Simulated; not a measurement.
# Hf3Ge4Ru2, a composed functional: a self-consistent calculation at fixed positions

Program: an electronic-structure code (development build), plane waves with its own PAW datasets. The cell is a known structure type with other elements put in, then strained and with its atoms displaced. It was generated, and needn't be a real material.

## Input

Lengths are in Å, energies in eV and positions fractional. Keys for the starting density, mixing and convergence are left out.

```yaml
crystal:
  lattice:
    - [0.023334, 0.013135, 4.228329]
    - [2.597487, -7.473292, -0.008837]
    - [5.28406, 0.009299, 2.143606]
  atoms:
    - { symbol: Hf, position: [0.637855, 0.697108, 0.768629] }
    - { symbol: Hf, position: [0.362389, 0.29376, 0.246058] }
    - { symbol: Ge, position: [0.877291, 0.602669, 0.261393] }
    - { symbol: Ge, position: [0.12178, 0.36896, 0.791679] }
    - { symbol: Ge, position: [0.257609, 0.920882, 0.465014] }
    - { symbol: Ge, position: [0.805729, 0.073139, 0.498993] }
    - { symbol: Ru, position: [0.281183, 0.681596, 0.376576] }
    - { symbol: Ru, position: [0.693535, 0.301162, 0.627548] }
    - { symbol: Hf, position: [0.032233, 0.012136, 0.9686] }
kpoints:
  mp_grid: { grid: [5, 3, 4], shift: [0.5, 0.5, 0.0] }
magnetization:
  spin_polarized: false
scf:
  occupations: { method: cold, width: 0.0109 }
  lower_state_search: "off"
hamiltonian:
  pseudopotentials: { kind: paw }
  xc:
    exchange: { pbe: { weight: 1.0, kappa: 0.985, mu: 0.2431 } }
    correlation: { pbe: { weight: 1.0, beta: 0.0525 } }
basis:
  ecutwfc: 420
```

## Result

- Free energy: -76362.3237 eV per cell, -8484.7026 eV per atom (its zero depends on the PAW datasets)
- Energy extrapolated to zero smearing: -76362.3236 eV per cell
- Valence electrons: 166
- k-points at the start of the run: 31
- Spin: not polarised

Electrons near each atom are the smooth valence density's integral over a sphere (radii in Å: Hf 1.40, Ge 1.40, Ru 1.40). The spheres may overlap, only waves up to 11 Å⁻¹ are summed, and the values aren't ionic charges.

| Atom | Electrons |
|---|---|
| Hf 1 | 23.80 |
| Hf 2 | 23.93 |
| Ge 3 | 13.40 |
| Ge 4 | 13.28 |
| Ge 5 | 13.85 |
| Ge 6 | 13.85 |
| Ru 7 | 15.72 |
| Ru 8 | 15.65 |
| Hf 9 | 23.75 |

Long-wave Fourier components of the smooth valence density, as its integral over the cell times exp(-iG·r), in electrons:

| h k l | d, Å | Re | Im |
|---|---|---|---|
| 0 1 0 | 7.474 | 2.71 | -4.15 |
| 0 0 1 | 4.981 | -15.5 | 1.33 |
| 0 1 1 | 4.963 | -2.26 | 0.67 |
| 1 0 1 | 3.910 | -13.0 | -1.61 |
| 1 0 0 | 3.875 | 6.39 | -5.16 |
| 0 2 0 | 3.737 | -15.1 | -5.82 |
| 1 1 1 | 3.654 | 19.3 | -2.76 |
| 1 -1 0 | 3.644 | 28.7 | -2.35 |
| 0 1 -1 | 3.632 | 10.4 | -5.30 |
| 0 2 1 | 3.611 | 8.59 | -0.63 |
| 1 -1 1 | 3.302 | 12.0 | 7.16 |
| 1 1 0 | 3.267 | 10.3 | -6.83 |
| 1 -2 0 | 2.889 | 11.3 | 3.84 |
| 1 2 1 | 2.884 | 16.7 | 1.30 |

This state isn't known to be the ground state.
